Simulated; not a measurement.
# Pb4Ir4Co2Cl4, PBE: a self-consistent calculation at fixed positions

Program: an electronic-structure code (development build), plane waves with its own PAW datasets. The cell is a stack of two films. It was generated, and needn't be a real material.

## Input

Lengths are in Å, energies in eV and positions fractional. Keys for the starting density, mixing and convergence are left out.

```yaml
crystal:
  lattice:
    - [3.780631, 0.07761, -0.057134]
    - [-1.762481, 5.994798, 0.028114]
    - [-0.195481, -0.000942, 12.692589]
  atoms:
    - { symbol: Pb, position: [0.899809, 0.345032, 0.04959] }
    - { symbol: Pb, position: [0.546644, 0.629868, 0.302314] }
    - { symbol: Pb, position: [0.176562, 0.911681, 0.09539] }
    - { symbol: Pb, position: [0.801256, 0.177923, 0.349064] }
    - { symbol: Ir, position: [0.550028, 0.632431, 0.071436] }
    - { symbol: Ir, position: [0.152883, 0.882216, 0.325071] }
    - { symbol: Ir, position: [0.353084, 0.273813, 0.193252] }
    - { symbol: Ir, position: [0.993172, 0.531065, 0.457594] }
    - { symbol: Co, position: [0.697856, 0.442953, 0.591634] }
    - { symbol: Co, position: [0.230146, 0.558653, 0.789807] }
    - { symbol: Cl, position: [0.085296, 0.252901, 0.66715] }
    - { symbol: Cl, position: [0.650937, 0.352821, 0.879077] }
    - { symbol: Cl, position: [0.834911, 0.736567, 0.704073] }
    - { symbol: Cl, position: [0.393246, 0.841687, 0.916544] }
kpoints:
  mp_grid: { grid: [5, 3, 2], shift: [0.5, 0.5, 0.0] }
magnetization:
  spin_polarized: false
scf:
  occupations: { method: fermi_dirac }
  lower_state_search: "off"
hamiltonian:
  pseudopotentials: { kind: paw }
  xc: pbe
basis:
  ecutwfc: 420
```

## Result

- Free energy: -109928.6553 eV per cell, -7852.0468 eV per atom (its zero depends on the PAW datasets)
- Energy extrapolated to zero smearing: -109928.4272 eV per cell
- Valence electrons: 186
- k-points at the start of the run: 16
- Spin: not polarised

Electrons near each atom are the smooth valence density's integral over a sphere (radii in Å: Pb 1.40, Ir 1.40, Co 1.39, Cl 1.28). The spheres may overlap, only waves up to 11 Å⁻¹ are summed, and the values aren't ionic charges.

| Atom | Electrons |
|---|---|
| Pb 1 | 12.47 |
| Pb 2 | 12.58 |
| Pb 3 | 12.43 |
| Pb 4 | 12.36 |
| Ir 5 | 16.37 |
| Ir 6 | 16.39 |
| Ir 7 | 16.36 |
| Ir 8 | 16.23 |
| Co 9 | 17.07 |
| Co 10 | 16.42 |
| Cl 11 | 6.23 |
| Cl 12 | 6.34 |
| Cl 13 | 6.24 |
| Cl 14 | 6.31 |

Long-wave Fourier components of the smooth valence density, as its integral over the cell times exp(-iG·r), in electrons:

| h k l | d, Å | Re | Im |
|---|---|---|---|
| 0 0 1 | 12.688 | 4.46 | -31.4 |
| 0 0 2 | 6.344 | -9.37 | -5.37 |
| 0 1 0 | 6.030 | -45.3 | 4.07 |
| 0 1 1 | 5.448 | 8.10 | -17.8 |
| 0 1 -1 | 5.444 | 11.1 | 27.3 |
| 0 1 2 | 4.372 | -23.8 | 9.03 |
| 0 1 -2 | 4.369 | 3.26 | -11.7 |
| 0 0 3 | 4.229 | 14.3 | -19.5 |
| 1 0 0 | 3.648 | 2.98 | -4.76 |
| 1 -1 0 | 3.562 | -6.68 | -12.4 |
| 1 0 -1 | 3.533 | -12.6 | -22.0 |
| 1 0 1 | 3.479 | -23.7 | -12.3 |
| 0 1 3 | 3.464 | 34.5 | 13.3 |
| 0 1 -3 | 3.461 | 1.06 | 1.81 |

This state isn't known to be the ground state.
